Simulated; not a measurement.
# Rh12P4, r2SCAN: a self-consistent calculation at fixed positions

Program: an electronic-structure code (development build), plane waves with its own PAW datasets. The cell is a known structure type with other elements put in, at an estimated volume. It was generated, and needn't be a real material.

## Input

Lengths are in Å, energies in eV and positions fractional. Keys for the starting density, mixing and convergence are left out.

```yaml
crystal:
  lattice:
    - [5.113813, 0.0, 0.0]
    - [0.0, 6.563556, 0.0]
    - [0.0, 0.0, 4.53568]
  atoms:
    - { symbol: Rh, position: [0.5263, 0.75, 0.1378] }
    - { symbol: Rh, position: [0.9737, 0.25, 0.6378] }
    - { symbol: Rh, position: [0.0263, 0.75, 0.3622] }
    - { symbol: Rh, position: [0.4737, 0.25, 0.8622] }
    - { symbol: Rh, position: [0.3182, 0.4397, 0.3372] }
    - { symbol: Rh, position: [0.1818, 0.5603, 0.8372] }
    - { symbol: Rh, position: [0.8182, 0.0603, 0.1628] }
    - { symbol: Rh, position: [0.6818, 0.9397, 0.6628] }
    - { symbol: Rh, position: [0.6818, 0.5603, 0.6628] }
    - { symbol: Rh, position: [0.8182, 0.4397, 0.1628] }
    - { symbol: Rh, position: [0.1818, 0.9397, 0.8372] }
    - { symbol: Rh, position: [0.3182, 0.0603, 0.3372] }
    - { symbol: P, position: [0.379, 0.75, 0.548] }
    - { symbol: P, position: [0.121, 0.25, 0.048] }
    - { symbol: P, position: [0.879, 0.75, 0.952] }
    - { symbol: P, position: [0.621, 0.25, 0.452] }
kpoints:
  mp_grid: { grid: [4, 3, 4], shift: [0.5, 0.5, 0.5] }
magnetization:
  spin_polarized: false
scf:
  occupations: { method: fermi_dirac }
  lower_state_search: "off"
hamiltonian:
  pseudopotentials: { kind: paw }
  xc: r2scan
basis:
  ecutwfc: 500
```

## Result

- Free energy: -79996.8819 eV per cell, -4999.8051 eV per atom (its zero depends on the PAW datasets)
- Energy extrapolated to zero smearing: -79996.7259 eV per cell
- Valence electrons: 224
- k-points at the start of the run: 8
- Spin: not polarised

Electrons near each atom are the smooth valence density's integral over a sphere (radii in Å: Rh 1.40, P 1.39). The spheres may overlap, only waves up to 11 Å⁻¹ are summed, and the values aren't ionic charges.

| Atom | Electrons |
|---|---|
| Rh 1 | 17.90 |
| Rh 2 | 17.90 |
| Rh 3 | 17.90 |
| Rh 4 | 17.90 |
| Rh 5 | 17.97 |
| Rh 6 | 17.97 |
| Rh 7 | 17.97 |
| Rh 8 | 17.97 |
| Rh 9 | 17.97 |
| Rh 10 | 17.97 |
| Rh 11 | 17.97 |
| Rh 12 | 17.97 |
| P 13 | 8.96 |
| P 14 | 8.96 |
| P 15 | 8.96 |
| P 16 | 8.96 |

Long-wave Fourier components of the smooth valence density, as the integral over the cell of the density times exp(-iG·r), in electrons:

| h k l | d, Å | Re | Im |
|---|---|---|---|
| 0 1 1 | 3.731 | 3.40 | 0.00 |
| 0 1 -1 | 3.731 | -3.40 | 0.00 |
| 1 0 1 | 3.393 | -3.45 | 0.00 |
| 1 0 -1 | 3.393 | -3.45 | 0.00 |
| 0 2 0 | 3.282 | 12.1 | 0.00 |
| 1 1 1 | 3.014 | 5.71 | 0.00 |
| 1 1 -1 | 3.014 | 5.71 | 0.00 |
| 1 -1 1 | 3.014 | -5.71 | 0.00 |
| 1 -1 -1 | 3.014 | -5.71 | 0.00 |
| 2 0 0 | 2.557 | -13.0 | 0.00 |
| 2 1 0 | 2.382 | 26.6 | 0.00 |
| 2 -1 0 | 2.382 | -26.6 | 0.00 |
| 1 2 1 | 2.359 | 29.4 | 0.00 |
| 1 2 -1 | 2.359 | 29.4 | 0.00 |

This state isn't known to be the ground state.
